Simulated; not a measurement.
# RhB3La, PBE: a self-consistent calculation at fixed positions

Program: an electronic-structure code (development build), plane waves with its own PAW datasets. The cell is a known structure type with other elements put in, then strained and with its atoms displaced. It was generated, and needn't be a real material.

## Input

Lengths are in Å, energies in eV and positions fractional. Keys for the starting density, mixing and convergence are left out.

```yaml
crystal:
  lattice:
    - [0.065598, 3.975955, 0.005807]
    - [3.759881, 0.065598, -0.060565]
    - [1.982314, 2.014105, -4.450004]
  atoms:
    - { symbol: Rh, position: [0.054834, 0.97285, 0.003935] }
    - { symbol: B, position: [0.742624, 0.763552, 0.486557] }
    - { symbol: B, position: [0.626897, 0.14124, 0.791941] }
    - { symbol: B, position: [0.112134, 0.654054, 0.772754] }
    - { symbol: La, position: [0.338715, 0.401217, 0.312041] }
kpoints:
  mp_grid: { grid: [5, 5, 4], shift: [0.0, 0.0, 0.0] }
magnetization:
  spin_polarized: false
scf:
  occupations: { method: fermi_dirac }
  lower_state_search: "off"
hamiltonian:
  pseudopotentials: { kind: paw }
  xc: pbe
basis:
  ecutwfc: 420
```

## Result

- Free energy: -13119.4750 eV per cell, -2623.8950 eV per atom (its zero depends on the PAW datasets)
- Energy extrapolated to zero smearing: -13119.4320 eV per cell
- Valence electrons: 37
- k-points at the start of the run: 51
- Spin: not polarised

Electrons near each atom are the smooth valence density's integral over a sphere (radii in Å: Rh 1.40, B 1.15, La 1.40). The spheres may overlap, only waves up to 11 Å⁻¹ are summed, and the values aren't ionic charges.

| Atom | Electrons |
|---|---|
| Rh 1 | 16.87 |
| B 2 | 2.58 |
| B 3 | 2.61 |
| B 4 | 2.73 |
| La 5 | 8.46 |

Long-wave Fourier components of the smooth valence density, as its integral over the cell times exp(-iG·r), in electrons:

| h k l | d, Å | Re | Im |
|---|---|---|---|
| 0 0 1 | 4.421 | 9.74 | -2.69 |
| 1 0 0 | 3.630 | 8.74 | -6.91 |
| 1 0 1 | 3.620 | 8.34 | -1.48 |
| 0 1 1 | 3.498 | 10.8 | 5.06 |
| 0 1 0 | 3.419 | 7.87 | 0.83 |
| 1 1 1 | 2.778 | 12.0 | -2.28 |
| 1 -1 0 | 2.685 | 10.3 | -3.80 |
| 1 1 2 | 2.374 | 5.02 | -5.21 |
| 1 0 -1 | 2.372 | 10.2 | -3.90 |
| 1 0 2 | 2.363 | 9.62 | -1.97 |
| 0 1 2 | 2.356 | 10.6 | 1.54 |
| 1 1 0 | 2.330 | 7.37 | 2.43 |
| 1 -1 -1 | 2.321 | 4.25 | -0.89 |
| 0 1 -1 | 2.284 | 9.69 | -0.37 |

This state isn't known to be the ground state.
